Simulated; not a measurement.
# Sr2Ni2O4, r2SCAN: a self-consistent calculation at fixed positions

Program: an electronic-structure code (development build), plane waves with its own PAW datasets. The cell is strained, with displaced atoms. It was generated, and needn't be a real material.

## Input

Lengths are in Å, energies in eV and positions fractional. Keys for the starting density, mixing and convergence are left out.

```yaml
crystal:
  lattice:
    - [3.618173, 0.006664, -0.071299]
    - [1.793862, -8.402784, -0.059624]
    - [0.077949, -0.011473, -3.947798]
  atoms:
    - { symbol: Sr, position: [0.338254, 0.331621, 0.75824], spin: 0.0 }
    - { symbol: Sr, position: [0.676307, 0.659359, 0.237018], spin: 0.0 }
    - { symbol: Ni, position: [0.06985, 0.879954, 0.786448], spin: 2.0 }
    - { symbol: Ni, position: [0.931059, 0.109095, 0.238393], spin: -2.0 }
    - { symbol: O, position: [0.951631, 0.111576, 0.748909], spin: 0.0 }
    - { symbol: O, position: [0.079421, 0.888843, 0.248116], spin: 0.0 }
    - { symbol: O, position: [0.172733, 0.631022, 0.743882], spin: 0.0 }
    - { symbol: O, position: [0.828089, 0.374841, 0.27137], spin: 0.0 }
kpoints:
  mp_grid: { grid: [5, 2, 5], shift: [0.0, 0.5, 0.0] }
magnetization:
  spin_polarized: true
scf:
  occupations: { method: fermi_dirac, width: 0.0546 }
hamiltonian:
  pseudopotentials: { kind: paw }
  xc: r2scan
total_charge: -1
basis:
  ecutwfc: 500
```

## Result

- Free energy: -21070.7402 eV per cell, -2633.8425 eV per atom (its zero depends on the PAW datasets)
- Energy extrapolated to zero smearing: -21070.7266 eV per cell
- Valence electrons: 81
- k-points at the start of the run: 25
- Spin: collinear
- Total spin moment of the cell: about 0.0 μB

Electrons near each atom are the smooth valence density's integral over a sphere (radii in Å: Sr 1.40, Ni 1.38, O 0.95). The spheres may overlap, only waves up to 11 Å⁻¹ are summed, and the values aren't ionic charges. The spin moments are the program's own, from other spheres that don't overlap.

| Atom | Electrons | Spin moment, μB |
|---|---|---|
| Sr 1 | 8.14 | 0.00 |
| Sr 2 | 8.16 | 0.00 |
| Ni 3 | 18.03 | 0.67 |
| Ni 4 | 18.01 | -0.64 |
| O 5 | 5.73 | -0.02 |
| O 6 | 5.77 | 0.03 |
| O 7 | 5.66 | 0.00 |
| O 8 | 5.65 | 0.00 |

Long-wave Fourier components of the smooth valence density, as its integral over the cell times exp(-iG·r), in electrons:

| h k l | d, Å | Re | Im |
|---|---|---|---|
| 0 1 0 | 8.406 | 17.7 | 0.77 |
| 0 2 0 | 4.203 | -0.62 | -0.07 |
| 0 0 1 | 3.945 | 4.46 | -0.30 |
| 0 1 1 | 3.580 | -6.72 | 1.59 |
| 0 1 -1 | 3.564 | 13.7 | 2.67 |
| 1 0 0 | 3.538 | 34.6 | -0.70 |
| 1 1 0 | 3.532 | 34.7 | -0.04 |
| 1 -1 0 | 3.044 | 15.5 | -1.63 |
| 1 2 0 | 3.033 | 20.5 | 0.90 |
| 0 2 1 | 2.885 | -16.1 | -1.04 |
| 0 2 -1 | 2.868 | 16.3 | 4.23 |
| 0 3 0 | 2.802 | -3.96 | -1.15 |
| 1 1 1 | 2.685 | -16.4 | 0.53 |
| 1 0 1 | 2.684 | 24.8 | -1.42 |

This state isn't known to be the ground state.
